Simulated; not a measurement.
# Fe4Si4, PBE: a self-consistent calculation at fixed positions

Program: an electronic-structure code (development build), plane waves with its own PAW datasets. The cell is a known structure type with other elements put in, at an estimated volume. It was generated, and needn't be a real material.

## Input

Lengths are in Å, energies in eV and positions fractional. Keys for the starting density, mixing and convergence are left out.

```yaml
crystal:
  lattice:
    - [4.716261, 0.0, 0.0]
    - [0.0, 6.39424, 0.0]
    - [0.0, 0.0, 3.428104]
  atoms:
    - { symbol: Fe, position: [0.125, 0.18, 0.25] }
    - { symbol: Fe, position: [0.875, 0.82, 0.75] }
    - { symbol: Fe, position: [0.625, 0.32, 0.75] }
    - { symbol: Fe, position: [0.375, 0.68, 0.25] }
    - { symbol: Si, position: [0.61, 0.036, 0.25] }
    - { symbol: Si, position: [0.39, 0.964, 0.75] }
    - { symbol: Si, position: [0.11, 0.464, 0.75] }
    - { symbol: Si, position: [0.89, 0.536, 0.25] }
kpoints:
  mp_grid: { grid: [4, 3, 5], shift: [0.0, 0.5, 0.5] }
magnetization:
  spin_polarized: false
scf:
  occupations: { method: fermi_dirac }
  lower_state_search: "off"
hamiltonian:
  pseudopotentials: { kind: paw }
  xc: pbe
basis:
  ecutwfc: 420
```

## Result

- Free energy: -20462.2622 eV per cell, -2557.7828 eV per atom (its zero depends on the PAW datasets)
- Energy extrapolated to zero smearing: -20462.1256 eV per cell
- Valence electrons: 80
- k-points at the start of the run: 18
- Spin: not polarised

Electrons near each atom are the smooth valence density's integral over a sphere (radii in Å: Fe 1.40, Si 1.40). The spheres may overlap, only waves up to 11 Å⁻¹ are summed, and the values aren't ionic charges.

| Atom | Electrons |
|---|---|
| Fe 1 | 15.76 |
| Fe 2 | 15.76 |
| Fe 3 | 15.76 |
| Fe 4 | 15.76 |
| Si 5 | 4.26 |
| Si 6 | 4.26 |
| Si 7 | 4.26 |
| Si 8 | 4.26 |

Long-wave Fourier components of the smooth valence density, as its integral over the cell times exp(-iG·r), in electrons:

| h k l | d, Å | Re | Im |
|---|---|---|---|
| 1 1 0 | 3.796 | 9.96 | 0.00 |
| 1 -1 0 | 3.796 | 9.96 | 0.00 |
| 0 2 0 | 3.197 | -25.6 | 0.00 |
| 1 0 1 | 2.773 | -28.8 | 0.00 |
| 1 0 -1 | 2.773 | 28.8 | 0.00 |
| 1 2 0 | 2.646 | -22.3 | 0.00 |
| 1 -2 0 | 2.646 | 22.3 | 0.00 |
| 1 1 1 | 2.544 | -25.9 | 0.00 |
| 1 1 -1 | 2.544 | 25.9 | 0.00 |
| 1 -1 1 | 2.544 | 25.9 | 0.00 |
| 1 -1 -1 | 2.544 | -25.9 | 0.00 |
| 2 0 0 | 2.358 | 0.49 | 0.00 |
| 0 2 1 | 2.338 | -30.2 | 0.00 |
| 0 2 -1 | 2.338 | 30.2 | 0.00 |

This state isn't known to be the ground state.
